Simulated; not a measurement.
# Sn3La, r2SCAN: a self-consistent calculation at fixed positions

Program: an electronic-structure code (development build), plane waves with its own PAW datasets. The cell is a known structure type with other elements put in, then strained and with its atoms displaced. It was generated, and needn't be a real material.

## Input

Lengths are in Å, energies in eV and positions fractional. Keys for the starting density, mixing and convergence are left out.

```yaml
crystal:
  lattice:
    - [4.587513, 0.000479, -0.002214]
    - [0.000479, 4.581476, 0.000342]
    - [-0.002214, 0.000342, 4.587142]
  atoms:
    - { symbol: Sn, position: [0.001101, 0.490176, 0.50657] }
    - { symbol: Sn, position: [0.48412, 0.990503, 0.503769] }
    - { symbol: Sn, position: [0.484634, 0.492662, 0.994347] }
    - { symbol: La, position: [0.001131, 0.988981, 0.994766] }
kpoints:
  mp_grid: { grid: [4, 4, 4], shift: [0.5, 0.5, 0.5] }
magnetization:
  spin_polarized: false
scf:
  occupations: { method: fermi_dirac }
  lower_state_search: "off"
hamiltonian:
  pseudopotentials: { kind: paw }
  xc: r2scan
basis:
  ecutwfc: 500
```

## Result

- Free energy: -24382.4202 eV per cell, -6095.6050 eV per atom (its zero depends on the PAW datasets)
- Energy extrapolated to zero smearing: -24382.3765 eV per cell
- Valence electrons: 53
- k-points at the start of the run: 32
- Spin: not polarised

Electrons near each atom are the smooth valence density's integral over a sphere (radii in Å: Sn 1.40, La 1.40). The spheres may overlap, only waves up to 11 Å⁻¹ are summed, and the values aren't ionic charges.

| Atom | Electrons |
|---|---|
| Sn 1 | 12.34 |
| Sn 2 | 12.34 |
| Sn 3 | 12.34 |
| La 4 | 8.38 |

Long-wave Fourier components of the smooth valence density, as the integral over the cell of the density times exp(-iG·r), in electrons:

| h k l | d, Å | Re | Im |
|---|---|---|---|
| 1 0 0 | 4.588 | -3.82 | -2.24 |
| 0 0 1 | 4.587 | -3.92 | 1.31 |
| 0 1 0 | 4.582 | -3.93 | -0.04 |
| 1 0 -1 | 3.245 | -4.29 | 0.04 |
| 1 0 1 | 3.242 | -4.18 | 0.05 |
| 1 1 0 | 3.242 | -4.21 | -0.35 |
| 0 1 1 | 3.242 | -4.24 | -0.38 |
| 1 -1 0 | 3.241 | -4.24 | 0.33 |
| 0 1 -1 | 3.241 | -4.26 | 0.23 |
| 1 1 -1 | 2.648 | 24.6 | 2.88 |
| 1 -1 -1 | 2.648 | 24.8 | 0.03 |
| 1 1 1 | 2.647 | 24.6 | 2.66 |
| 1 -1 1 | 2.646 | 24.8 | -0.19 |
| 2 0 0 | 2.294 | 20.4 | 2.29 |

This state isn't known to be the ground state.
